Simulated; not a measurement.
# Tl2K2O2, PBEsol: a self-consistent calculation at fixed positions

Program: an electronic-structure code (development build), plane waves with its own PAW datasets. The cell is disordered. It was generated, and needn't be a real material.

## Input

Lengths are in Å, energies in eV and positions fractional. Keys for the starting density, mixing and convergence are left out.

```yaml
crystal:
  lattice:
    - [5.175229, 0.156549, 0.013578]
    - [-0.35599, 5.750316, -0.834745]
    - [-0.101677, 0.097233, 5.326447]
  atoms:
    - { symbol: Tl, position: [0.967923, 0.383786, 0.029638] }
    - { symbol: Tl, position: [0.210042, 0.455977, 0.540128] }
    - { symbol: K, position: [0.901095, 0.950133, 0.563893] }
    - { symbol: K, position: [0.408756, 0.987372, 0.063597] }
    - { symbol: O, position: [0.901307, 0.797253, 0.043165] }
    - { symbol: O, position: [0.657183, 0.602975, 0.812495] }
kpoints:
  mp_grid: { grid: [4, 3, 4], shift: [0.5, 0.0, 0.5] }
magnetization:
  spin_polarized: false
scf:
  occupations: { method: fermi_dirac, width: 0.0612 }
  lower_state_search: "off"
hamiltonian:
  pseudopotentials: { kind: paw }
  xc: pbesol
basis:
  ecutwfc: 420
```

## Result

- Free energy: -26741.5233 eV per cell, -4456.9206 eV per atom (its zero depends on the PAW datasets)
- Energy extrapolated to zero smearing: -26741.5053 eV per cell
- Valence electrons: 56
- k-points at the start of the run: 24
- Spin: not polarised

Electrons near each atom are the smooth valence density's integral over a sphere (radii in Å: Tl 1.40, K 1.40, O 0.95). The spheres may overlap, only waves up to 11 Å⁻¹ are summed, and the values aren't ionic charges.

| Atom | Electrons |
|---|---|
| Tl 1 | 11.28 |
| Tl 2 | 11.24 |
| K 3 | 7.87 |
| K 4 | 7.85 |
| O 5 | 5.39 |
| O 6 | 5.34 |

Long-wave Fourier components of the smooth valence density, as the integral over the cell of the density times exp(-iG·r), in electrons:

| h k l | d, Å | Re | Im |
|---|---|---|---|
| 0 1 0 | 5.773 | -6.82 | 1.67 |
| 0 0 1 | 5.286 | 7.76 | 4.33 |
| 1 0 0 | 5.174 | 14.0 | 0.33 |
| 0 1 -1 | 4.166 | 4.70 | 6.44 |
| 1 -1 0 | 3.920 | 2.25 | 7.42 |
| 1 1 0 | 3.790 | -12.4 | 1.40 |
| 1 0 -1 | 3.735 | 3.22 | 8.57 |
| 0 1 1 | 3.677 | -0.44 | -3.81 |
| 1 0 1 | 3.661 | -3.45 | 6.66 |
| 1 -1 1 | 3.259 | -12.5 | -2.42 |
| 1 1 -1 | 3.231 | -8.88 | -19.5 |
| 1 -1 -1 | 3.049 | -7.70 | -17.9 |
| 1 1 1 | 2.948 | -8.29 | -12.3 |
| 0 2 0 | 2.887 | 12.5 | 12.0 |

This state isn't known to be the ground state.
